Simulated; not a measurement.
# F5PSn, a composed functional: a self-consistent calculation at fixed positions

Program: an electronic-structure code (development build), plane waves with its own PAW datasets. The cell is a crystal's, with a point defect. It was generated, and needn't be a real material.

## Input

Lengths are in Å, energies in eV and positions fractional. Keys for the starting density, mixing and convergence are left out.

```yaml
crystal:
  lattice:
    - [5.51957, -0.063927, -0.201436]
    - [-2.815147, 4.743878, 0.075459]
    - [-2.957416, 1.576659, 4.978481]
  atoms:
    - { symbol: F, position: [0.407974, 0.92021, 0.239046] }
    - { symbol: F, position: [0.032176, 0.137837, 0.276435] }
    - { symbol: F, position: [0.829247, 0.621456, 0.198029] }
    - { symbol: F, position: [0.550443, 0.02759, 0.694901] }
    - { symbol: F, position: [0.194519, 0.391259, 0.771653] }
    - { symbol: P, position: [0.492125, 0.497989, 0.459317] }
    - { symbol: Sn, position: [0.987741, 0.994298, 0.985372] }
kpoints:
  mp_grid: { grid: [4, 4, 4], shift: [0.0, 0.0, 0.5] }
magnetization:
  spin_polarized: false
scf:
  occupations: { method: fermi_dirac }
  lower_state_search: "off"
hamiltonian:
  pseudopotentials: { kind: paw }
  xc:
    exchange: { pbe: { weight: 1.0, kappa: 0.718, mu: 0.1073 } }
    correlation: { pbe: { weight: 1.0, beta: 0.0703 } }
basis:
  ecutwfc: 420
```

## Result

- Free energy: -10636.8045 eV per cell, -1519.5435 eV per atom (its zero depends on the PAW datasets)
- Energy extrapolated to zero smearing: -10636.7271 eV per cell
- Valence electrons: 54
- k-points at the start of the run: 32
- Spin: not polarised

Electrons near each atom are the smooth valence density's integral over a sphere (radii in Å: F 0.96, P 1.39, Sn 1.40). The spheres may overlap, only waves up to 11 Å⁻¹ are summed, and the values aren't ionic charges.

| Atom | Electrons |
|---|---|
| F 1 | 6.61 |
| F 2 | 6.61 |
| F 3 | 6.72 |
| F 4 | 6.60 |
| F 5 | 6.63 |
| P 6 | 3.55 |
| Sn 7 | 12.60 |

Long-wave Fourier components of the smooth valence density, as its integral over the cell times exp(-iG·r), in electrons:

| h k l | d, Å | Re | Im |
|---|---|---|---|
| 0 0 1 | 4.876 | 7.82 | -6.20 |
| 1 -1 -1 | 4.645 | 18.6 | 2.02 |
| 0 1 0 | 4.500 | 13.8 | -2.18 |
| 1 0 0 | 4.393 | 7.42 | -2.44 |
| 1 0 -1 | 4.087 | 9.57 | 6.67 |
| 0 1 1 | 3.939 | 14.6 | -0.12 |
| 1 -1 0 | 3.913 | 8.25 | 4.52 |
| 1 -1 -2 | 2.995 | 17.0 | -11.2 |
| 0 1 -1 | 2.906 | -0.97 | 4.67 |
| 1 0 1 | 2.796 | 14.0 | -4.14 |
| 1 -2 -1 | 2.757 | -4.41 | -0.58 |
| 2 -1 -1 | 2.754 | 2.70 | 4.17 |
| 1 1 0 | 2.700 | -5.18 | -4.64 |
| 1 0 -2 | 2.565 | 0.85 | -0.99 |

This state isn't known to be the ground state.
